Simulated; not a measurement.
# Pr2Ge3Zn6, PBE: a self-consistent calculation at fixed positions

Program: an electronic-structure code (development build), plane waves with its own PAW datasets. The cell is strained, with displaced atoms. It was generated, and needn't be a real material.

## Input

Lengths are in Å, energies in eV and positions fractional. Keys for the starting density, mixing and convergence are left out.

```yaml
crystal:
  lattice:
    - [7.677919, -0.035934, 0.0048]
    - [-3.870079, 6.846215, 0.035275]
    - [0.00257, 0.023293, 4.067788]
  atoms:
    - { symbol: Pr, position: [0.32215, 0.664582, 0.951264] }
    - { symbol: Pr, position: [0.685839, 0.343294, 0.038602] }
    - { symbol: Ge, position: [0.376435, 0.010892, 0.52219] }
    - { symbol: Ge, position: [0.635784, 0.618775, 0.515125] }
    - { symbol: Ge, position: [0.968714, 0.370567, 0.471949] }
    - { symbol: Zn, position: [0.711487, 0.991423, 0.469647] }
    - { symbol: Zn, position: [0.302317, 0.3272, 0.496924] }
    - { symbol: Zn, position: [0.99235, 0.723307, 0.519638] }
    - { symbol: Zn, position: [0.182402, 0.008031, 0.027048] }
    - { symbol: Zn, position: [0.816772, 0.833138, 0.04652] }
    - { symbol: Zn, position: [0.989328, 0.180236, 0.995052] }
kpoints:
  mp_grid: { grid: [3, 3, 5], shift: [0.0, 0.0, 0.5] }
magnetization:
  spin_polarized: false
scf:
  occupations: { method: fermi_dirac }
  lower_state_search: "off"
hamiltonian:
  pseudopotentials: { kind: paw }
  xc: pbe
basis:
  ecutwfc: 420
```

## Result

- Free energy: -46670.8155 eV per cell, -4242.8014 eV per atom (its zero depends on the PAW datasets)
- Energy extrapolated to zero smearing: -46670.3330 eV per cell
- Valence electrons: 140
- k-points at the start of the run: 23
- Spin: not polarised

Electrons near each atom are the smooth valence density's integral over a sphere (radii in Å: Pr 1.40, Ge 1.40, Zn 1.40). The spheres may overlap, only waves up to 11 Å⁻¹ are summed, and the values aren't ionic charges.

| Atom | Electrons |
|---|---|
| Pr 1 | 10.37 |
| Pr 2 | 10.48 |
| Ge 3 | 13.05 |
| Ge 4 | 13.18 |
| Ge 5 | 13.15 |
| Zn 6 | 11.29 |
| Zn 7 | 11.19 |
| Zn 8 | 11.26 |
| Zn 9 | 11.45 |
| Zn 10 | 11.54 |
| Zn 11 | 11.48 |

Long-wave Fourier components of the smooth valence density, as the integral over the cell of the density times exp(-iG·r), in electrons:

| h k l | d, Å | Re | Im |
|---|---|---|---|
| 0 1 0 | 6.828 | 8.38 | -0.51 |
| 1 -1 0 | 6.719 | 9.55 | -0.35 |
| 1 0 0 | 6.666 | 11.0 | 4.97 |
| 0 0 1 | 4.068 | -18.4 | -3.84 |
| 1 -2 0 | 3.931 | -11.1 | -15.3 |
| 1 1 0 | 3.900 | -8.38 | -12.5 |
| 2 -1 0 | 3.839 | -13.1 | 11.9 |
| 0 1 1 | 3.512 | 7.76 | -4.02 |
| 1 -1 -1 | 3.486 | 7.07 | 4.89 |
| 1 0 1 | 3.482 | 17.7 | -6.09 |
| 0 1 -1 | 3.477 | 15.3 | 1.42 |
| 1 -1 1 | 3.473 | 8.39 | 1.11 |
| 1 0 -1 | 3.462 | 4.83 | 1.14 |
| 0 2 0 | 3.414 | -1.08 | 4.34 |

This state isn't known to be the ground state. Spin polarisation was switched off, and a magnetic state may lie much lower.
